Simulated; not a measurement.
# Th2TeN2, PBE0 with spin-orbit coupling: a self-consistent calculation at fixed positions

Program: an electronic-structure code (development build), plane waves with its own PAW datasets. The cell matches entry 2106252 of the Crystallography Open Database, at 1.027 times its volume per atom.

## Input

Lengths are in Å, energies in eV and positions fractional. Keys for the starting density, mixing and convergence are left out.

```yaml
crystal:
  lattice:
    - [0.0, 4.130279, 0.0]
    - [4.130279, 0.0, 0.0]
    - [2.06514, 2.06514, -6.564823]
  atoms:
    - { symbol: Th, position: [0.344, 0.344, 0.312] }
    - { symbol: Th, position: [0.656, 0.656, 0.688] }
    - { symbol: Te, position: [0.0, 0.0, 0.0] }
    - { symbol: "N", position: [0.25, 0.75, 0.5] }
    - { symbol: "N", position: [0.75, 0.25, 0.5] }
kpoints:
  mp_grid: { grid: [3, 3, 2], shift: [0, 0, 0] }
magnetization:
  noncollinear: true
  spin_orbit: true
scf:
  occupations: { method: cold, width: 0.0336 }
hamiltonian:
  pseudopotentials: { kind: paw_fr }
  xc: pbe0
basis:
  ecutwfc: 420
```

## Result

The hybrid ran on the mesh above. Its free energy and density were then corrected to a 5×5×3 mesh, by adding the change that a PBE run showed between the two meshes.

- Free energy: -34287.5633 eV per cell, -6857.5127 eV per atom (its zero depends on the PAW datasets)
- Valence electrons: 50
- k-points at the start of the run: 8
- Spin: spinor wavefunctions, with every site's spin moment under 0.01 μB

Electrons near each atom are the smooth valence density's integral over a sphere (radii in Å: Th 1.40, Te 1.40, N 1.02). The spheres may overlap, only waves up to 11 Å⁻¹ are summed, and the values aren't ionic charges.

| Atom | Electrons |
|---|---|
| Th 1 | 8.52 |
| Th 2 | 8.52 |
| Te 3 | 14.21 |
| N 4 | 4.95 |
| N 5 | 4.95 |

Long-wave Fourier components of the smooth valence density, as its integral over the cell times exp(-iG·r), in electrons:

| h k l | d, Å | Re | Im |
|---|---|---|---|
| 0 0 1 | 6.565 | -2.46 | 0.00 |
| 0 1 1 | 3.940 | 5.06 | 0.00 |
| 1 0 1 | 3.940 | 5.06 | 0.00 |
| 0 1 0 | 3.940 | 5.05 | 0.00 |
| 1 0 0 | 3.940 | 5.05 | 0.00 |
| 0 0 2 | 3.282 | 11.4 | 0.00 |
| 0 1 2 | 3.004 | 17.0 | 0.00 |
| 0 1 -1 | 3.004 | 17.0 | 0.00 |
| 1 0 2 | 3.004 | 17.0 | 0.00 |
| 1 0 -1 | 3.004 | 17.0 | 0.00 |
| 1 1 1 | 2.921 | 9.42 | 0.00 |
| 1 -1 0 | 2.921 | 9.41 | 0.00 |
| 1 1 0 | 2.668 | 12.5 | 0.00 |
| 1 1 2 | 2.668 | 12.5 | 0.00 |

This state isn't known to be the ground state.
